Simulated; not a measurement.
# Ta4Se8Co4, PBE: a self-consistent calculation at fixed positions

Program: an electronic-structure code (development build), plane waves with its own PAW datasets. The cell is a known structure type with other elements put in, then strained and with its atoms displaced. It was generated, and needn't be a real material.

## Input

Lengths are in Å, energies in eV and positions fractional. Keys for the starting density, mixing and convergence are left out.

```yaml
crystal:
  lattice:
    - [7.991074, -0.308534, -0.176623]
    - [-0.2371, 6.057115, -0.005689]
    - [-3.594256, 0.126635, 6.72308]
  atoms:
    - { symbol: Ta, position: [0.486484, 0.482251, 0.200114] }
    - { symbol: Ta, position: [0.510767, 0.987179, 0.306606] }
    - { symbol: Ta, position: [0.508379, 0.516197, 0.805244] }
    - { symbol: Ta, position: [0.486713, 0.020985, 0.698312] }
    - { symbol: Se, position: [0.174362, 0.755679, 0.083887] }
    - { symbol: Se, position: [0.822995, 0.249508, 0.412913] }
    - { symbol: Se, position: [0.813772, 0.245291, 0.900549] }
    - { symbol: Se, position: [0.175816, 0.749507, 0.592652] }
    - { symbol: Se, position: [0.722753, 0.740398, 0.637162] }
    - { symbol: Se, position: [0.273739, 0.250932, 0.866901] }
    - { symbol: Se, position: [0.273645, 0.253198, 0.365074] }
    - { symbol: Se, position: [0.729967, 0.757609, 0.140165] }
    - { symbol: Co, position: [0.399148, 0.652629, 0.44306] }
    - { symbol: Co, position: [0.593719, 0.151809, 0.057986] }
    - { symbol: Co, position: [0.600508, 0.342248, 0.554773] }
    - { symbol: Co, position: [0.395452, 0.844241, 0.942018] }
kpoints:
  mp_grid: { grid: [3, 3, 3], shift: [0.0, 0.0, 0.5] }
magnetization:
  spin_polarized: false
scf:
  occupations: { method: fermi_dirac }
  lower_state_search: "off"
hamiltonian:
  pseudopotentials: { kind: paw }
  xc: pbe
basis:
  ecutwfc: 420
```

## Result

- Free energy: -103993.6142 eV per cell, -6499.6009 eV per atom (its zero depends on the PAW datasets)
- Energy extrapolated to zero smearing: -103993.4372 eV per cell
- Valence electrons: 248
- k-points at the start of the run: 14
- Spin: not polarised

Electrons near each atom are the smooth valence density's integral over a sphere (radii in Å: Ta 1.40, Se 1.40, Co 1.39). The spheres may overlap, only waves up to 11 Å⁻¹ are summed, and the values aren't ionic charges.

| Atom | Electrons |
|---|---|
| Ta 1 | 11.25 |
| Ta 2 | 11.30 |
| Ta 3 | 11.24 |
| Ta 4 | 11.31 |
| Se 5 | 15.03 |
| Se 6 | 15.05 |
| Se 7 | 15.07 |
| Se 8 | 15.04 |
| Se 9 | 15.14 |
| Se 10 | 15.16 |
| Se 11 | 15.15 |
| Se 12 | 15.09 |
| Co 13 | 17.23 |
| Co 14 | 17.25 |
| Co 15 | 17.31 |
| Co 16 | 17.21 |

Long-wave Fourier components of the smooth valence density, as its integral over the cell times exp(-iG·r), in electrons:

| h k l | d, Å | Re | Im |
|---|---|---|---|
| 1 0 0 | 6.951 | -79.4 | -0.94 |
| 1 0 -1 | 6.722 | -0.02 | -1.90 |
| 0 0 1 | 6.642 | -0.64 | 1.13 |
| 0 1 0 | 6.043 | 0.61 | -0.74 |
| 1 -1 0 | 4.727 | -23.8 | -1.84 |
| 1 -1 -1 | 4.642 | -22.3 | 0.97 |
| 0 1 -1 | 4.480 | 20.7 | 2.01 |
| 0 1 1 | 4.460 | 20.7 | 0.56 |
| 1 1 0 | 4.411 | 23.8 | 2.40 |
| 1 1 -1 | 4.360 | -23.6 | -0.41 |
| 2 0 -1 | 3.985 | -1.14 | 1.66 |
| 1 0 1 | 3.935 | -0.03 | -1.43 |
| 1 0 -2 | 3.810 | -26.3 | -1.29 |
| 2 0 0 | 3.476 | -27.4 | 0.12 |

This state isn't known to be the ground state.
